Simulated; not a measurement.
# Cu4La2, PBE: a self-consistent calculation at fixed positions

Program: an electronic-structure code (development build), plane waves with its own PAW datasets. The cell is a known structure type with other elements put in, at an estimated volume. It was generated, and needn't be a real material.

## Input

Lengths are in Å, energies in eV and positions fractional. Keys for the starting density, mixing and convergence are left out.

```yaml
crystal:
  lattice:
    - [-2.207362, 3.530857, 3.741961]
    - [4.414725, 0.0, 0.0]
    - [2.207362, 3.530857, -3.741961]
  atoms:
    - { symbol: Cu, position: [0.214, 0.162, 0.89] }
    - { symbol: Cu, position: [0.61, 0.162, 0.286] }
    - { symbol: Cu, position: [0.786, 0.838, 0.11] }
    - { symbol: Cu, position: [0.39, 0.838, 0.714] }
    - { symbol: La, position: [0.796, 0.546, 0.704] }
    - { symbol: La, position: [0.204, 0.454, 0.296] }
kpoints:
  mp_grid: { grid: [4, 5, 4], shift: [0.0, 0.5, 0.0] }
magnetization:
  spin_polarized: false
scf:
  occupations: { method: fermi_dirac, width: 0.0144 }
  lower_state_search: "off"
hamiltonian:
  pseudopotentials: { kind: paw }
  xc: pbe
basis:
  ecutwfc: 420
```

## Result

- Free energy: -39002.0529 eV per cell, -6500.3422 eV per atom (its zero depends on the PAW datasets)
- Energy extrapolated to zero smearing: -39002.0516 eV per cell
- Valence electrons: 98
- k-points at the start of the run: 27
- Spin: not polarised

Electrons near each atom are the smooth valence density's integral over a sphere (radii in Å: Cu 1.40, La 1.40). The spheres may overlap, only waves up to 11 Å⁻¹ are summed, and the values aren't ionic charges.

| Atom | Electrons |
|---|---|
| Cu 1 | 18.56 |
| Cu 2 | 18.56 |
| Cu 3 | 18.56 |
| Cu 4 | 18.56 |
| La 5 | 8.34 |
| La 6 | 8.34 |

Long-wave Fourier components of the smooth valence density, as the integral over the cell of the density times exp(-iG·r), in electrons:

| h k l | d, Å | Re | Im |
|---|---|---|---|
| 0 0 1 | 5.136 | 14.6 | 0.00 |
| 1 0 0 | 5.136 | -14.6 | 0.00 |
| 0 1 0 | 3.802 | 22.8 | 0.00 |
| 1 -1 -1 | 3.802 | 22.8 | 0.00 |
| 1 0 -1 | 3.742 | -19.2 | 0.00 |
| 1 0 1 | 3.531 | 39.3 | 0.00 |
| 0 1 -1 | 2.647 | 19.0 | 0.00 |
| 1 1 0 | 2.647 | -19.0 | 0.00 |
| 1 -1 -2 | 2.647 | 19.0 | 0.00 |
| 2 -1 -1 | 2.647 | -19.0 | 0.00 |
| 0 1 2 | 2.587 | 28.3 | 0.00 |
| 1 1 1 | 2.587 | 28.3 | 0.00 |
| 1 -1 1 | 2.587 | 28.3 | 0.00 |
| 2 -1 0 | 2.587 | 28.3 | 0.00 |

This state isn't known to be the ground state.
